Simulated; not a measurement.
# Tl4S4, RPBE: a self-consistent calculation at fixed positions

Program: an electronic-structure code (development build), plane waves with its own PAW datasets. The cell is a known structure type with other elements put in, at an estimated volume, with no exact symmetry. It was generated, and needn't be a real material.

## Input

Lengths are in Å, energies in eV and positions fractional. Keys for the starting density, mixing and convergence are left out.

```yaml
crystal:
  lattice:
    - [2.11215622, 3.76064901, 0.06101668]
    - [-1.92222601, 3.65099272, 0.05450355]
    - [0.02322418, 0.23783469, 14.72171979]
  atoms:
    - { symbol: Tl, position: [0.339622, 0.335609, 0.10222] }
    - { symbol: Tl, position: [0.680803, 0.66171, 0.594186] }
    - { symbol: Tl, position: [0.313077, 0.375023, 0.399395] }
    - { symbol: Tl, position: [0.661187, 0.669724, 0.892202] }
    - { symbol: S, position: [0.96171, 0.056646, 0.996701] }
    - { symbol: S, position: [0.00629, 0.006717, 0.507391] }
    - { symbol: S, position: [0.654004, 0.681339, 0.25472] }
    - { symbol: S, position: [0.314011, 0.333968, 0.751144] }
kpoints:
  mp_grid: { grid: [5, 5, 2], shift: [0.0, 0.0, 0.0] }
magnetization:
  spin_polarized: false
scf:
  occupations: { method: fermi_dirac, width: 0.0161 }
  lower_state_search: "off"
hamiltonian:
  pseudopotentials: { kind: paw }
  xc: rpbe
basis:
  ecutwfc: 420
```

## Result

- Free energy: -49458.3000 eV per cell, -6182.2875 eV per atom (its zero depends on the PAW datasets)
- Energy extrapolated to zero smearing: -49458.2983 eV per cell
- Valence electrons: 76
- k-points at the start of the run: 26
- Spin: not polarised

Electrons near each atom are the smooth valence density's integral over a sphere (radii in Å: Tl 1.40, S 1.32). The spheres may overlap, only waves up to 11 Å⁻¹ are summed, and the values aren't ionic charges.

| Atom | Electrons |
|---|---|
| Tl 1 | 11.15 |
| Tl 2 | 11.20 |
| Tl 3 | 11.16 |
| Tl 4 | 11.14 |
| S 5 | 5.25 |
| S 6 | 5.29 |
| S 7 | 5.01 |
| S 8 | 5.01 |

Long-wave Fourier components of the smooth valence density, as its integral over the cell times exp(-iG·r), in electrons:

| h k l | d, Å | Re | Im |
|---|---|---|---|
| 0 0 1 | 14.716 | -0.84 | 0.32 |
| 0 0 2 | 7.358 | 13.2 | 0.64 |
| 0 0 3 | 4.905 | -2.32 | 0.76 |
| 1 1 0 | 3.700 | -12.4 | 0.00 |
| 0 0 4 | 3.679 | -13.2 | -2.92 |
| 1 0 0 | 3.620 | -11.8 | 0.22 |
| 1 1 1 | 3.616 | 11.7 | -1.17 |
| 1 1 -1 | 3.562 | -11.2 | 0.84 |
| 1 0 1 | 3.530 | -12.5 | 1.27 |
| 1 0 -1 | 3.502 | 9.49 | -0.03 |
| 0 1 0 | 3.464 | -14.3 | 0.10 |
| 0 1 1 | 3.381 | -8.03 | -1.20 |
| 0 1 -1 | 3.362 | 11.0 | -3.11 |
| 1 1 2 | 3.349 | 5.85 | 0.33 |

This state isn't known to be the ground state.
